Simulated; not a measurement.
# O8N6La2, r2SCAN: a self-consistent calculation at fixed positions

Program: an electronic-structure code (development build), plane waves with its own PAW datasets. The cell is a known structure type with other elements put in, at an estimated volume. It was generated, and needn't be a real material.

## Input

Lengths are in Å, energies in eV and positions fractional. Keys for the starting density, mixing and convergence are left out.

```yaml
crystal:
  lattice:
    - [4.640901, 0.0, 0.0]
    - [-2.320451, 4.019139, 0.0]
    - [0.0, 0.0, 9.017046]
  atoms:
    - { symbol: O, position: [0.66667, 0.33333, 0.25] }
    - { symbol: O, position: [0.33333, 0.66667, 0.75] }
    - { symbol: "N", position: [0.0, 0.0, 0.0] }
    - { symbol: "N", position: [0.0, 0.0, 0.5] }
    - { symbol: O, position: [0.66629, 0.0, 0.0] }
    - { symbol: O, position: [0.33371, 0.33371, 0.5] }
    - { symbol: O, position: [0.0, 0.66629, 0.0] }
    - { symbol: O, position: [0.66629, 0.0, 0.5] }
    - { symbol: O, position: [0.33371, 0.33371, 0.0] }
    - { symbol: O, position: [0.0, 0.66629, 0.5] }
    - { symbol: La, position: [0.33333, 0.66667, 0.25] }
    - { symbol: La, position: [0.66667, 0.33333, 0.75] }
    - { symbol: "N", position: [0.33333, 0.66667, 0.57075] }
    - { symbol: "N", position: [0.33334, 0.66667, 0.92925] }
    - { symbol: "N", position: [0.66667, 0.33333, 0.07075] }
    - { symbol: "N", position: [0.66667, 0.33334, 0.42925] }
kpoints:
  mp_grid: { grid: [5, 5, 2], shift: [0.0, 0.0, 0.0] }
magnetization:
  spin_polarized: false
scf:
  occupations: { method: fermi_dirac, width: 0.0873 }
  lower_state_search: "off"
hamiltonian:
  pseudopotentials: { kind: paw }
  xc: r2scan
basis:
  ecutwfc: 500
```

## Result

- Free energy: -19344.7428 eV per cell, -1209.0464 eV per atom (its zero depends on the PAW datasets)
- Energy extrapolated to zero smearing: -19344.6822 eV per cell
- Valence electrons: 100
- k-points at the start of the run: 10
- Spin: not polarised

Electrons near each atom are the smooth valence density's integral over a sphere (radii in Å: O 0.95, N 1.02, La 1.40). The spheres may overlap, only waves up to 11 Å⁻¹ are summed, and the values aren't ionic charges.

| Atom | Electrons |
|---|---|
| O 1 | 5.71 |
| O 2 | 5.71 |
| N 3 | 5.03 |
| N 4 | 5.03 |
| O 5 | 5.70 |
| O 6 | 5.70 |
| O 7 | 5.70 |
| O 8 | 5.70 |
| O 9 | 5.70 |
| O 10 | 5.70 |
| La 11 | 8.07 |
| La 12 | 8.07 |
| N 13 | 4.88 |
| N 14 | 4.88 |
| N 15 | 4.88 |
| N 16 | 4.88 |

Long-wave Fourier components of the smooth valence density, as its integral over the cell times exp(-iG·r), in electrons:

| h k l | d, Å | Re | Im |
|---|---|---|---|
| 0 0 2 | 4.508 | 26.0 | 0.00 |
| 1 0 0 | 4.019 | -11.0 | 0.00 |
| 1 -1 0 | 4.019 | -11.0 | 0.00 |
| 0 1 0 | 4.019 | -11.0 | 0.00 |
| 1 0 1 | 3.671 | 4.80 | 0.00 |
| 1 0 -1 | 3.671 | -4.80 | 0.00 |
| 1 -1 1 | 3.671 | -4.80 | 0.00 |
| 1 -1 -1 | 3.671 | 4.80 | 0.00 |
| 0 1 1 | 3.671 | -4.80 | 0.00 |
| 0 1 -1 | 3.671 | 4.80 | 0.00 |
| 1 0 2 | 3.000 | 10.7 | 0.00 |
| 1 0 -2 | 3.000 | 10.7 | 0.00 |
| 1 -1 2 | 3.000 | 10.7 | 0.00 |
| 1 -1 -2 | 3.000 | 10.7 | 0.00 |

This state isn't known to be the ground state.
